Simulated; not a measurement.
# As2Sn6, PBE: a self-consistent calculation at fixed positions

Program: an electronic-structure code (development build), plane waves with its own PAW datasets. The cell is a known structure type with other elements put in, then strained and with its atoms displaced. It was generated, and needn't be a real material.

## Input

Lengths are in Å, energies in eV and positions fractional. Keys for the starting density, mixing and convergence are left out.

```yaml
crystal:
  lattice:
    - [5.131247, 0.056293, -0.106669]
    - [-2.516872, 4.365478, 0.031308]
    - [-0.18912, -0.045093, 9.186957]
  atoms:
    - { symbol: As, position: [0.399674, 0.750649, 0.262175] }
    - { symbol: As, position: [0.657941, 0.299671, 0.72927] }
    - { symbol: Sn, position: [0.915535, 0.987831, 0.220252] }
    - { symbol: Sn, position: [0.944325, 0.97865, 0.725287] }
    - { symbol: Sn, position: [0.275443, 0.661447, 0.555762] }
    - { symbol: Sn, position: [0.63163, 0.364748, 0.065632] }
    - { symbol: Sn, position: [0.240717, 0.651359, 0.905745] }
    - { symbol: Sn, position: [0.660391, 0.369789, 0.406165] }
kpoints:
  mp_grid: { grid: [4, 4, 2], shift: [0.5, 0.0, 0.5] }
magnetization:
  spin_polarized: false
scf:
  occupations: { method: fermi_dirac }
  lower_state_search: "off"
hamiltonian:
  pseudopotentials: { kind: paw }
  xc: pbe
basis:
  ecutwfc: 420
```

## Result

- Free energy: -45854.8351 eV per cell, -5731.8544 eV per atom (its zero depends on the PAW datasets)
- Energy extrapolated to zero smearing: -45854.7451 eV per cell
- Valence electrons: 114
- k-points at the start of the run: 16
- Spin: not polarised

Electrons near each atom are the smooth valence density's integral over a sphere (radii in Å: As 1.40, Sn 1.40). The spheres may overlap, only waves up to 11 Å⁻¹ are summed, and the values aren't ionic charges.

| Atom | Electrons |
|---|---|
| As 1 | 14.10 |
| As 2 | 13.92 |
| Sn 3 | 12.32 |
| Sn 4 | 12.17 |
| Sn 5 | 12.17 |
| Sn 6 | 12.14 |
| Sn 7 | 12.11 |
| Sn 8 | 12.17 |

Long-wave Fourier components of the smooth valence density, as its integral over the cell times exp(-iG·r), in electrons:

| h k l | d, Å | Re | Im |
|---|---|---|---|
| 0 0 1 | 9.181 | -2.84 | -0.74 |
| 0 0 2 | 4.590 | -20.8 | -3.47 |
| 1 0 0 | 4.471 | -11.4 | 7.71 |
| 0 1 0 | 4.393 | -8.56 | 4.70 |
| 1 -1 0 | 4.387 | -15.7 | -0.95 |
| 1 0 -1 | 4.085 | 0.39 | -9.06 |
| 1 -1 -1 | 4.006 | -3.26 | 3.18 |
| 0 1 -1 | 3.977 | -7.12 | 0.69 |
| 1 0 1 | 3.957 | 3.38 | 9.65 |
| 0 1 1 | 3.948 | 8.27 | -3.79 |
| 1 -1 1 | 3.912 | 8.93 | -6.83 |
| 1 0 -2 | 3.270 | -13.5 | -8.33 |
| 1 -1 -2 | 3.221 | -11.2 | -0.16 |
| 0 1 -2 | 3.188 | -20.0 | 6.81 |

This state isn't known to be the ground state.
